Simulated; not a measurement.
# Pd3Tl3Nd3, r2SCAN: a self-consistent calculation at fixed positions

Program: an electronic-structure code (development build), plane waves with its own PAW datasets. The cell is strained, with displaced atoms. It was generated, and needn't be a real material.

## Input

Lengths are in Å, energies in eV and positions fractional. Keys for the starting density, mixing and convergence are left out.

```yaml
crystal:
  lattice:
    - [4.014196, 6.944801, -0.001447]
    - [-4.010309, 6.942557, -0.003501]
    - [0.001026, -0.001427, 4.009385]
  atoms:
    - { symbol: Pd, position: [0.975889, 0.012962, 0.546711] }
    - { symbol: Tl, position: [0.255638, 0.748672, 0.957209] }
    - { symbol: Tl, position: [0.769406, 0.996216, 0.982479] }
    - { symbol: Tl, position: [0.999277, 0.270948, 0.988984] }
    - { symbol: Nd, position: [0.630737, 0.411743, 0.51423] }
    - { symbol: Nd, position: [0.407963, 0.006535, 0.495814] }
    - { symbol: Nd, position: [0.032275, 0.585532, 0.500363] }
    - { symbol: Pd, position: [0.303695, 0.353751, 0.993349] }
    - { symbol: Pd, position: [0.671724, 0.6846, 0.94258] }
kpoints:
  mp_grid: { grid: [3, 3, 5], shift: [0.0, 0.0, 0.5] }
magnetization:
  spin_polarized: false
scf:
  occupations: { method: fermi_dirac, width: 0.0718 }
  lower_state_search: standard
hamiltonian:
  pseudopotentials: { kind: paw }
  xc: r2scan
basis:
  ecutwfc: 500
```

## Result

- Free energy: -77365.1584 eV per cell, -8596.1287 eV per atom (its zero depends on the PAW datasets)
- Energy extrapolated to zero smearing: -77364.7902 eV per cell
- Valence electrons: 135
- k-points at the start of the run: 23
- Spin: not polarised

Electrons near each atom are the smooth valence density's integral over a sphere (radii in Å: Pd 1.40, Tl 1.40, Nd 1.40). The spheres may overlap, only waves up to 11 Å⁻¹ are summed, and the values aren't ionic charges.

| Atom | Electrons |
|---|---|
| Pd 1 | 17.45 |
| Tl 2 | 11.39 |
| Tl 3 | 11.47 |
| Tl 4 | 11.44 |
| Nd 5 | 11.49 |
| Nd 6 | 11.45 |
| Nd 7 | 11.53 |
| Pd 8 | 17.33 |
| Pd 9 | 17.29 |

Long-wave Fourier components of the smooth valence density, as its integral over the cell times exp(-iG·r), in electrons:

| h k l | d, Å | Re | Im |
|---|---|---|---|
| 1 0 0 | 6.950 | 9.09 | 1.26 |
| 0 1 0 | 6.946 | 1.24 | 0.39 |
| 1 1 0 | 6.944 | 0.73 | 0.52 |
| 1 -1 0 | 4.012 | 18.4 | 10.4 |
| 2 1 0 | 4.011 | 25.4 | 10.9 |
| 0 0 1 | 4.009 | 14.0 | 14.2 |
| 1 2 0 | 4.009 | 20.2 | 0.42 |
| 2 0 0 | 3.475 | -3.16 | 0.07 |
| 0 1 -1 | 3.474 | -8.12 | 0.67 |
| 1 1 -1 | 3.473 | -17.4 | -2.60 |
| 0 2 0 | 3.473 | 7.51 | 2.70 |
| 1 0 1 | 3.473 | -13.1 | -1.42 |
| 1 0 -1 | 3.473 | -6.12 | -4.76 |
| 2 2 0 | 3.472 | 8.01 | 0.82 |

This state isn't known to be the ground state.
